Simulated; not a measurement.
# NiW2Si2, PBE: a self-consistent calculation at fixed positions

Program: an electronic-structure code (development build), plane waves with its own PAW datasets. The cell is a known structure type with other elements put in, at an estimated volume. It was generated, and needn't be a real material.

## Input

Lengths are in Å, energies in eV and positions fractional. Keys for the starting density, mixing and convergence are left out.

```yaml
crystal:
  lattice:
    - [0.0, 0.0, 3.503357]
    - [3.90089, -2.516419, 1.751679]
    - [3.90089, 2.516419, -1.751679]
  atoms:
    - { symbol: Ni, position: [0.0, 0.0, 0.0] }
    - { symbol: W, position: [0.5, 0.705, 0.705] }
    - { symbol: W, position: [0.5, 0.295, 0.295] }
    - { symbol: Si, position: [0.8, 0.7, 0.3] }
    - { symbol: Si, position: [0.2, 0.3, 0.7] }
kpoints:
  mp_grid: { grid: [6, 4, 4], shift: [0.5, 0.5, 0.5] }
magnetization:
  spin_polarized: false
scf:
  occupations: { method: fermi_dirac }
  lower_state_search: "off"
hamiltonian:
  pseudopotentials: { kind: paw }
  xc: pbe
basis:
  ecutwfc: 420
```

## Result

- Free energy: -27880.9012 eV per cell, -5576.1802 eV per atom (its zero depends on the PAW datasets)
- Energy extrapolated to zero smearing: -27880.8548 eV per cell
- Valence electrons: 54
- k-points at the start of the run: 30
- Spin: not polarised

Electrons near each atom are the smooth valence density's integral over a sphere (radii in Å: Ni 1.38, W 1.40, Si 1.40). The spheres may overlap, only waves up to 11 Å⁻¹ are summed, and the values aren't ionic charges.

| Atom | Electrons |
|---|---|
| Ni 1 | 18.12 |
| W 2 | 12.37 |
| W 3 | 12.37 |
| Si 4 | 4.40 |
| Si 5 | 4.40 |

Long-wave Fourier components of the smooth valence density, as its integral over the cell times exp(-iG·r), in electrons:

| h k l | d, Å | Re | Im |
|---|---|---|---|
| 0 0 1 | 4.229 | 8.60 | 0.00 |
| 0 1 0 | 4.229 | 8.60 | 0.00 |
| 0 1 1 | 3.901 | 3.14 | 0.00 |
| 1 0 -1 | 3.196 | 15.8 | 0.00 |
| 1 1 0 | 3.196 | 15.8 | 0.00 |
| 1 1 -1 | 2.875 | 0.12 | 0.00 |
| 1 0 0 | 2.875 | 0.12 | 0.00 |
| 0 1 -1 | 2.516 | 23.1 | 0.00 |
| 1 0 -2 | 2.314 | 20.5 | 0.00 |
| 1 1 1 | 2.314 | 20.5 | 0.00 |
| 1 2 0 | 2.314 | 20.5 | 0.00 |
| 1 -1 -1 | 2.314 | 20.5 | 0.00 |
| 0 1 2 | 2.310 | 19.0 | 0.00 |
| 0 2 1 | 2.310 | 19.0 | 0.00 |

This state isn't known to be the ground state.
